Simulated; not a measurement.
# Tb2S4Rb2, PBE: a self-consistent calculation at fixed positions

Program: an electronic-structure code (development build), plane waves with its own PAW datasets. The cell is a known structure type with other elements put in, at an estimated volume. It was generated, and needn't be a real material.

## Input

Lengths are in Å, energies in eV and positions fractional. Keys for the starting density, mixing and convergence are left out.

```yaml
crystal:
  lattice:
    - [2.02687539, 3.51064997, 0.0]
    - [-2.02687539, 3.51064997, 0.0]
    - [-4.05375078, 2.34042732, 14.99278755]
  atoms:
    - { symbol: Tb, position: [0.5, 0.0, 0.25], spin: 6.0 }
    - { symbol: Tb, position: [0.5, 0.0, 0.75], spin: -6.0 }
    - { symbol: S, position: [0.2319, 0.5362, 0.34785] }
    - { symbol: S, position: [0.2319, 0.5362, 0.84785] }
    - { symbol: S, position: [0.7681, 0.4638, 0.15215] }
    - { symbol: S, position: [0.7681, 0.4638, 0.65215] }
    - { symbol: Rb, position: [0.0, 0.0, 0.0] }
    - { symbol: Rb, position: [0.0, 0.0, 0.5] }
kpoints:
  mp_grid: { grid: [5, 5, 2], shift: [0.0, 0.0, 0.5] }
magnetization:
  spin_polarized: true
scf:
  occupations: { method: fermi_dirac }
hamiltonian:
  pseudopotentials: { kind: paw }
  xc: pbe
basis:
  ecutwfc: 420
```

## Result

- Free energy: -30045.1508 eV per cell, -3755.6439 eV per atom (its zero depends on the PAW datasets)
- Energy extrapolated to zero smearing: -30045.0435 eV per cell
- Valence electrons: 80
- k-points at the start of the run: 15
- Spin: collinear
- Total spin moment of the cell: about 0.0 μB

Electrons near each atom are the smooth valence density's integral over a sphere (radii in Å: Tb 1.40, S 1.32, Rb 1.40). The spheres may overlap, only waves up to 11 Å⁻¹ are summed, and the values aren't ionic charges. The spin moments are the program's own, from other spheres that don't overlap.

| Atom | Electrons | Spin moment, μB |
|---|---|---|
| Tb 1 | 16.70 | 5.87 |
| Tb 2 | 16.70 | -5.87 |
| S 3 | 5.40 | 0.02 |
| S 4 | 5.40 | -0.02 |
| S 5 | 5.40 | 0.02 |
| S 6 | 5.40 | -0.02 |
| Rb 7 | 7.49 | 0.00 |
| Rb 8 | 7.49 | 0.00 |

Long-wave Fourier components of the smooth valence density, as its integral over the cell times exp(-iG·r), in electrons:

| h k l | d, Å | Re | Im |
|---|---|---|---|
| 0 0 2 | 7.496 | -26.1 | 0.00 |
| 0 0 4 | 3.748 | 25.7 | 0.00 |
| 1 0 0 | 3.469 | -13.9 | 0.00 |
| 1 1 0 | 3.469 | -13.9 | 0.00 |
| 0 1 2 | 3.469 | -13.9 | 0.00 |
| 0 1 0 | 3.351 | 21.9 | 0.00 |
| 1 0 -2 | 3.351 | 21.9 | 0.00 |
| 1 1 2 | 3.351 | 21.9 | 0.00 |
| 1 0 2 | 2.978 | 40.8 | 0.00 |
| 1 1 -2 | 2.978 | 40.8 | 0.00 |
| 0 1 4 | 2.978 | 40.8 | 0.00 |
| 0 1 -2 | 2.768 | -9.18 | 0.00 |
| 1 0 -4 | 2.768 | -9.18 | 0.00 |
| 1 1 4 | 2.768 | -9.18 | 0.00 |

This state isn't known to be the ground state. An open f shell has many self-consistent states, and a run often ends in a higher one.
